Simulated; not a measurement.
# TmGa3, PBE: a self-consistent calculation at fixed positions

Program: an electronic-structure code (development build), plane waves with its own PAW datasets. The cell is strained, with displaced atoms. It was generated, and needn't be a real material.

## Input

Lengths are in Å, energies in eV and positions fractional. Keys for the starting density, mixing and convergence are left out.

```yaml
crystal:
  lattice:
    - [4.215343, 0.049124, 0.014609]
    - [0.049124, 4.241842, -0.028332]
    - [0.014609, -0.028332, 4.253337]
  atoms:
    - { symbol: Tm, position: [0.971883, 0.044034, 0.030892], spin: 2.0 }
    - { symbol: Ga, position: [0.041588, 0.520116, 0.532039] }
    - { symbol: Ga, position: [0.489874, 0.995643, 0.452638] }
    - { symbol: Ga, position: [0.427906, 0.512037, 0.973859] }
kpoints:
  mp_grid: { grid: [4, 4, 4], shift: [0.5, 0.5, 0.0] }
magnetization:
  spin_polarized: true
scf:
  occupations: { method: fermi_dirac }
hamiltonian:
  pseudopotentials: { kind: paw }
  xc: pbe
basis:
  ecutwfc: 420
```

## Result

- Free energy: -24262.0418 eV per cell, -6065.5105 eV per atom (its zero depends on the PAW datasets)
- Energy extrapolated to zero smearing: -24261.9172 eV per cell
- Valence electrons: 62
- k-points at the start of the run: 32
- Spin: collinear
- Total spin moment of the cell: about 1.3 μB

Electrons near each atom are the smooth valence density's integral over a sphere (radii in Å: Tm 1.40, Ga 1.40). The spheres may overlap, only waves up to 11 Å⁻¹ are summed, and the values aren't ionic charges. The spin moments are the program's own, from other spheres that don't overlap.

| Atom | Electrons | Spin moment, μB |
|---|---|---|
| Tm 1 | 21.07 | 1.32 |
| Ga 2 | 12.10 | -0.01 |
| Ga 3 | 12.05 | -0.01 |
| Ga 4 | 12.11 | -0.01 |

Long-wave Fourier components of the smooth valence density, as its integral over the cell times exp(-iG·r), in electrons:

| h k l | d, Å | Re | Im |
|---|---|---|---|
| 0 0 1 | 4.253 | 8.17 | -2.87 |
| 0 1 0 | 4.241 | 7.34 | -2.66 |
| 1 0 0 | 4.214 | 8.38 | -4.78 |
| 1 1 0 | 3.025 | 6.64 | 4.41 |
| 0 1 -1 | 3.023 | 7.17 | 4.01 |
| 1 0 1 | 3.004 | 8.68 | 1.71 |
| 1 0 -1 | 2.983 | 5.64 | 1.50 |
| 0 1 1 | 2.983 | 4.91 | -13.7 |
| 1 -1 0 | 2.955 | 3.83 | 12.2 |
| 1 1 -1 | 2.470 | 37.4 | -0.15 |
| 1 1 1 | 2.460 | 34.1 | -1.25 |
| 1 -1 1 | 2.443 | 34.5 | 8.59 |
| 1 -1 -1 | 2.411 | 33.8 | 9.46 |
| 0 0 2 | 2.127 | 30.8 | -1.05 |

This state isn't known to be the ground state. An open f shell has many self-consistent states, and a run often ends in a higher one.
